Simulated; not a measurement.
# Cs2Li2Zn2Se6, a composed functional: a self-consistent calculation at fixed positions

Program: an electronic-structure code (development build), plane waves with its own PAW datasets. The cell is a known structure type with other elements put in, then strained and with its atoms displaced. It was generated, and needn't be a real material.

## Input

Lengths are in Å, energies in eV and positions fractional. Keys for the starting density, mixing and convergence are left out.

```yaml
crystal:
  lattice:
    - [3.991591, -0.036286, 0.009806]
    - [2.065306, -7.617035, 0.099985]
    - [-0.025938, 0.131292, -10.353549]
  atoms:
    - { symbol: Cs, position: [0.745026, 0.506289, 0.750717] }
    - { symbol: Cs, position: [0.265945, 0.487603, 0.247655] }
    - { symbol: Li, position: [0.981775, 0.99641, 0.006838] }
    - { symbol: Li, position: [0.003917, 0.001397, 0.500736] }
    - { symbol: Zn, position: [0.45021, 0.082388, 0.746405] }
    - { symbol: Zn, position: [0.536072, 0.91979, 0.25165] }
    - { symbol: Se, position: [0.366948, 0.244535, 0.945465] }
    - { symbol: Se, position: [0.621602, 0.756137, 0.452258] }
    - { symbol: Se, position: [0.624897, 0.760635, 0.055522] }
    - { symbol: Se, position: [0.374289, 0.24108, 0.562185] }
    - { symbol: Se, position: [0.045982, 0.877315, 0.756509] }
    - { symbol: Se, position: [0.941875, 0.117655, 0.250286] }
kpoints:
  mp_grid: { grid: [5, 3, 2], shift: [0.0, 0.5, 0.0] }
magnetization:
  spin_polarized: false
scf:
  occupations: { method: fermi_dirac, width: 0.1111 }
  lower_state_search: "off"
hamiltonian:
  pseudopotentials: { kind: paw }
  xc: { exchange: r2scan, correlation: pbe }
basis:
  ecutwfc: 500
```

## Result

- Free energy: -51306.0555 eV per cell, -4275.5046 eV per atom (its zero depends on the PAW datasets)
- Energy extrapolated to zero smearing: -51305.8124 eV per cell
- Valence electrons: 144
- k-points at the start of the run: 16
- Spin: not polarised

Electrons near each atom are the smooth valence density's integral over a sphere (radii in Å: Cs 1.40, Li 1.40, Zn 1.40, Se 1.40). The spheres may overlap, only waves up to 11 Å⁻¹ are summed, and the values aren't ionic charges.

| Atom | Electrons |
|---|---|
| Cs 1 | 6.74 |
| Cs 2 | 6.73 |
| Li 3 | 2.61 |
| Li 4 | 2.57 |
| Zn 5 | 11.44 |
| Zn 6 | 11.37 |
| Se 7 | 14.91 |
| Se 8 | 14.90 |
| Se 9 | 14.94 |
| Se 10 | 14.98 |
| Se 11 | 14.98 |
| Se 12 | 15.03 |

Long-wave Fourier components of the smooth valence density, as its integral over the cell times exp(-iG·r), in electrons:

| h k l | d, Å | Re | Im |
|---|---|---|---|
| 0 0 1 | 10.351 | 0.40 | 1.11 |
| 0 1 0 | 7.596 | 34.9 | -0.05 |
| 0 1 -1 | 6.199 | -9.49 | 0.61 |
| 0 1 1 | 6.052 | 9.57 | -0.48 |
| 0 0 2 | 5.176 | -12.8 | -1.50 |
| 0 1 -2 | 4.328 | -18.8 | 1.50 |
| 0 1 2 | 4.228 | -20.8 | 1.43 |
| 1 1 0 | 3.877 | -28.8 | 0.20 |
| 1 0 0 | 3.843 | -26.0 | -0.34 |
| 0 2 0 | 3.798 | -25.4 | 0.65 |
| 1 1 -1 | 3.644 | 17.3 | 2.91 |
| 1 1 1 | 3.618 | -17.1 | -0.72 |
| 1 0 1 | 3.605 | 17.6 | -0.10 |
| 1 0 -1 | 3.600 | -15.0 | -0.55 |

This state isn't known to be the ground state.
